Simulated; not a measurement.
# Hg2Se4Co4, PBE +U: a self-consistent calculation at fixed positions

Program: an electronic-structure code (development build), plane waves with its own PAW datasets. The cell is a crystal's, with a point defect. It was generated, and needn't be a real material.

## Input

Lengths are in Å, energies in eV and positions fractional. Keys for the starting density, mixing and convergence are left out.

```yaml
crystal:
  lattice:
    - [0.021622, 7.784024, -0.026496]
    - [3.87043, 0.010811, -0.002211]
    - [1.944498, 1.974648, -6.777923]
  atoms:
    - { symbol: Hg, position: [0.985768, 0.99169, 0.011345], spin: 0.0 }
    - { symbol: Hg, position: [0.499248, 0.965377, 0.009282], spin: 0.0 }
    - { symbol: Se, position: [0.160909, 0.338675, 0.275603], spin: 0.0 }
    - { symbol: Co, position: [0.670724, 0.36619, 0.322946], spin: 3.0 }
    - { symbol: Se, position: [0.328034, 0.686881, 0.709516], spin: 0.0 }
    - { symbol: Se, position: [0.852258, 0.629456, 0.672222], spin: 0.0 }
    - { symbol: Se, position: [0.370202, 0.235488, 0.511642], spin: 0.0 }
    - { symbol: Co, position: [0.883131, 0.255969, 0.495973], spin: 3.0 }
    - { symbol: Co, position: [0.121604, 0.710731, 0.528248], spin: 3.0 }
    - { symbol: Co, position: [0.630118, 0.706454, 0.523102], spin: 3.0 }
kpoints:
  mp_grid: { grid: [3, 5, 3], shift: [0.5, 0.0, 0.0] }
magnetization:
  spin_polarized: true
scf:
  occupations: { method: fermi_dirac }
  lower_state_search: full
hamiltonian:
  pseudopotentials: { kind: paw }
  xc: pbe
  hubbard:
    projectors: all-electron-ortho-atomic
    sites: [{ species: Co, l: d, u_eff: 3.86 }]
total_charge: 1
basis:
  ecutwfc: 420
```

## Result

- Free energy: -70006.7012 eV per cell, -7000.6701 eV per atom (its zero depends on the PAW datasets)
- Energy extrapolated to zero smearing: -70006.6558 eV per cell
- Valence electrons: 171
- k-points at the start of the run: 23
- Spin: collinear
- Total spin moment of the cell: about 3.4 μB

Electrons near each atom are the smooth valence density's integral over a sphere (radii in Å: Hg 1.40, Se 1.40, Co 1.39). The spheres may overlap, only waves up to 11 Å⁻¹ are summed, and the values aren't ionic charges. The spin moments are the program's own, from other spheres that don't overlap.

| Atom | Electrons | Spin moment, μB |
|---|---|---|
| Hg 1 | 18.42 | 0.01 |
| Hg 2 | 18.43 | -0.01 |
| Se 3 | 15.01 | -0.06 |
| Co 4 | 16.46 | 1.86 |
| Se 5 | 15.30 | -0.01 |
| Se 6 | 15.62 | -0.03 |
| Se 7 | 15.30 | -0.02 |
| Co 8 | 16.97 | 1.56 |
| Co 9 | 16.93 | -1.81 |
| Co 10 | 16.76 | 1.77 |

Long-wave Fourier components of the smooth valence density, as its integral over the cell times exp(-iG·r), in electrons:

| h k l | d, Å | Re | Im |
|---|---|---|---|
| 1 0 0 | 7.467 | 4.47 | 2.47 |
| 0 0 1 | 6.770 | -45.5 | 1.81 |
| 1 0 1 | 5.915 | 0.95 | -6.17 |
| 1 0 -1 | 4.432 | -6.26 | -5.15 |
| 2 0 1 | 3.747 | -1.32 | 3.30 |
| 2 0 0 | 3.734 | 6.31 | 0.30 |
| 0 1 1 | 3.722 | 3.76 | 2.40 |
| 0 1 0 | 3.720 | -6.45 | 4.19 |
| 1 0 2 | 3.474 | -4.50 | 2.91 |
| 1 1 1 | 3.447 | -2.00 | 4.22 |
| 1 -1 0 | 3.431 | -5.54 | -1.18 |
| 0 0 2 | 3.385 | 41.5 | -14.1 |
| 1 1 0 | 3.237 | 0.73 | -9.28 |
| 1 -1 -1 | 3.227 | 1.49 | 16.1 |

This state isn't known to be the ground state.
